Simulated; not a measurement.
# Gd2C2Ga8, r2SCAN: a self-consistent calculation at fixed positions

Program: an electronic-structure code (development build), plane waves with its own PAW datasets. The cell is a known structure type with other elements put in, at an estimated volume. It was generated, and needn't be a real material.

## Input

Lengths are in Å, energies in eV and positions fractional. Keys for the starting density, mixing and convergence are left out.

```yaml
crystal:
  lattice:
    - [-4.083023, 4.083023, 3.579163]
    - [4.083023, -4.083023, 3.579163]
    - [4.083023, 4.083023, -3.579163]
  atoms:
    - { symbol: Gd, position: [0.0, 0.0, 0.0] }
    - { symbol: Gd, position: [0.75, 0.25, 0.5] }
    - { symbol: C, position: [0.5, 0.5, 0.0] }
    - { symbol: C, position: [0.25, 0.75, 0.5] }
    - { symbol: Ga, position: [0.514, 0.332, 0.182] }
    - { symbol: Ga, position: [0.082, 0.4, 0.318] }
    - { symbol: Ga, position: [0.15, 0.332, 0.818] }
    - { symbol: Ga, position: [0.082, 0.764, 0.682] }
    - { symbol: Ga, position: [0.236, 0.918, 0.318] }
    - { symbol: Ga, position: [0.668, 0.486, 0.818] }
    - { symbol: Ga, position: [0.6, 0.918, 0.682] }
    - { symbol: Ga, position: [0.668, 0.85, 0.182] }
kpoints:
  mp_grid: { grid: [4, 4, 3], shift: [0.5, 0.5, 0.5] }
magnetization:
  spin_polarized: false
scf:
  occupations: { method: fermi_dirac }
  lower_state_search: standard
hamiltonian:
  pseudopotentials: { kind: paw }
  xc: r2scan
basis:
  ecutwfc: 500
```

## Result

- Free energy: -49494.9340 eV per cell, -4124.5778 eV per atom (its zero depends on the PAW datasets)
- Energy extrapolated to zero smearing: -49494.8013 eV per cell
- Valence electrons: 148
- k-points at the start of the run: 16
- Spin: not polarised

Electrons near each atom are the smooth valence density's integral over a sphere (radii in Å: Gd 1.40, C 1.06, Ga 1.40). The spheres may overlap, only waves up to 11 Å⁻¹ are summed, and the values aren't ionic charges.

| Atom | Electrons |
|---|---|
| Gd 1 | 16.22 |
| Gd 2 | 16.22 |
| C 3 | 4.03 |
| C 4 | 4.03 |
| Ga 5 | 12.24 |
| Ga 6 | 12.24 |
| Ga 7 | 12.24 |
| Ga 8 | 12.24 |
| Ga 9 | 12.24 |
| Ga 10 | 12.24 |
| Ga 11 | 12.24 |
| Ga 12 | 12.24 |

Long-wave Fourier components of the smooth valence density, as its integral over the cell times exp(-iG·r), in electrons:

| h k l | d, Å | Re | Im |
|---|---|---|---|
| 0 1 0 | 5.383 | 7.24 | -7.24 |
| 0 1 -1 | 5.383 | 7.24 | 7.24 |
| 1 0 0 | 5.383 | 7.24 | 7.24 |
| 1 0 -1 | 5.383 | 7.24 | -7.24 |
| 1 -1 1 | 4.083 | 46.5 | 0.00 |
| 1 -1 -1 | 4.083 | 46.5 | 0.00 |
| 0 1 1 | 3.253 | -6.85 | -6.85 |
| 0 1 -2 | 3.253 | -6.84 | 6.84 |
| 1 0 1 | 3.253 | -6.85 | 6.85 |
| 1 0 -2 | 3.253 | -6.84 | -6.84 |
| 1 -2 0 | 3.253 | -6.84 | 6.84 |
| 1 -2 1 | 3.253 | -6.84 | -6.84 |
| 2 -1 0 | 3.253 | -6.84 | 6.84 |
| 2 -1 -1 | 3.253 | -6.84 | -6.84 |

This state isn't known to be the ground state.
